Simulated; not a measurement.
# C6N8, a composed functional: a self-consistent calculation at fixed positions

Program: an electronic-structure code (development build), plane waves with its own PAW datasets. The cell matches entry 1534042 of the Crystallography Open Database, at 1.048 times its volume per atom.

## Input

Lengths are in Å, energies in eV and positions fractional. Keys for the starting density, mixing and convergence are left out.

```yaml
crystal:
  lattice:
    - [0.0, 3.44401398, 3.44401398]
    - [3.44401398, 0.0, 3.44401398]
    - [3.44401398, 3.44401398, 0.0]
  atoms:
    - { symbol: C, position: [0.625, 0.625, 0.625] }
    - { symbol: C, position: [0.125, 0.625, 0.625] }
    - { symbol: C, position: [0.625, 0.625, 0.125] }
    - { symbol: C, position: [0.625, 0.125, 0.625] }
    - { symbol: "N", position: [0.3808, 0.3808, 0.3808] }
    - { symbol: "N", position: [0.3924, 0.8692, 0.8692] }
    - { symbol: "N", position: [0.3808, 0.3808, 0.8576] }
    - { symbol: "N", position: [0.8692, 0.3924, 0.8692] }
    - { symbol: "N", position: [0.8576, 0.3808, 0.3808] }
    - { symbol: "N", position: [0.8692, 0.8692, 0.8692] }
    - { symbol: "N", position: [0.3808, 0.8576, 0.3808] }
    - { symbol: "N", position: [0.8692, 0.8692, 0.3924] }
    - { symbol: C, position: [0.0, 0.0, 0.0] }
    - { symbol: C, position: [0.25, 0.25, 0.25] }
kpoints:
  mp_grid: { grid: [5, 5, 5], shift: [0.0, 0.0, 0.0] }
magnetization:
  spin_polarized: false
scf:
  occupations: { method: fermi_dirac }
  lower_state_search: "off"
hamiltonian:
  pseudopotentials: { kind: paw }
  xc: { exchange: rpw86, correlation: none }
basis:
  ecutwfc: 420
```

## Result

- Free energy: -4516.3747 eV per cell, -322.5982 eV per atom (its zero depends on the PAW datasets)
- Energy extrapolated to zero smearing: -4516.3737 eV per cell
- Valence electrons: 64
- k-points at the start of the run: 10
- Spin: not polarised

Electrons near each atom are the smooth valence density's integral over a sphere (radii in Å: C 1.06, N 1.02). The spheres may overlap, only waves up to 11 Å⁻¹ are summed, and the values aren't ionic charges.

| Atom | Electrons |
|---|---|
| C 1 | 4.23 |
| C 2 | 4.23 |
| C 3 | 4.23 |
| C 4 | 4.23 |
| N 5 | 5.26 |
| N 6 | 5.26 |
| N 7 | 5.26 |
| N 8 | 5.26 |
| N 9 | 5.26 |
| N 10 | 5.26 |
| N 11 | 5.26 |
| N 12 | 5.26 |
| C 13 | 4.35 |
| C 14 | 4.35 |

Long-wave Fourier components of the smooth valence density, as its integral over the cell times exp(-iG·r), in electrons:

| h k l | d, Å | Re | Im |
|---|---|---|---|
| 0 0 1 | 3.977 | -2.45 | 2.45 |
| 0 1 0 | 3.977 | -2.45 | 2.45 |
| 1 0 0 | 3.977 | -2.45 | 2.45 |
| 1 1 1 | 3.977 | -2.45 | -2.45 |
| 0 1 -1 | 2.435 | 3.25 | 0.00 |
| 1 0 -1 | 2.435 | 3.25 | 0.00 |
| 1 1 2 | 2.435 | 3.25 | 0.00 |
| 1 2 1 | 2.435 | 3.25 | 0.00 |
| 1 -1 0 | 2.435 | 3.25 | 0.00 |
| 2 1 1 | 2.435 | 3.25 | 0.00 |
| 0 1 2 | 2.077 | 2.87 | 2.87 |
| 0 2 1 | 2.077 | 2.87 | 2.87 |
| 1 0 2 | 2.077 | 2.87 | 2.87 |
| 1 2 2 | 2.077 | 2.87 | -2.87 |

This state isn't known to be the ground state.
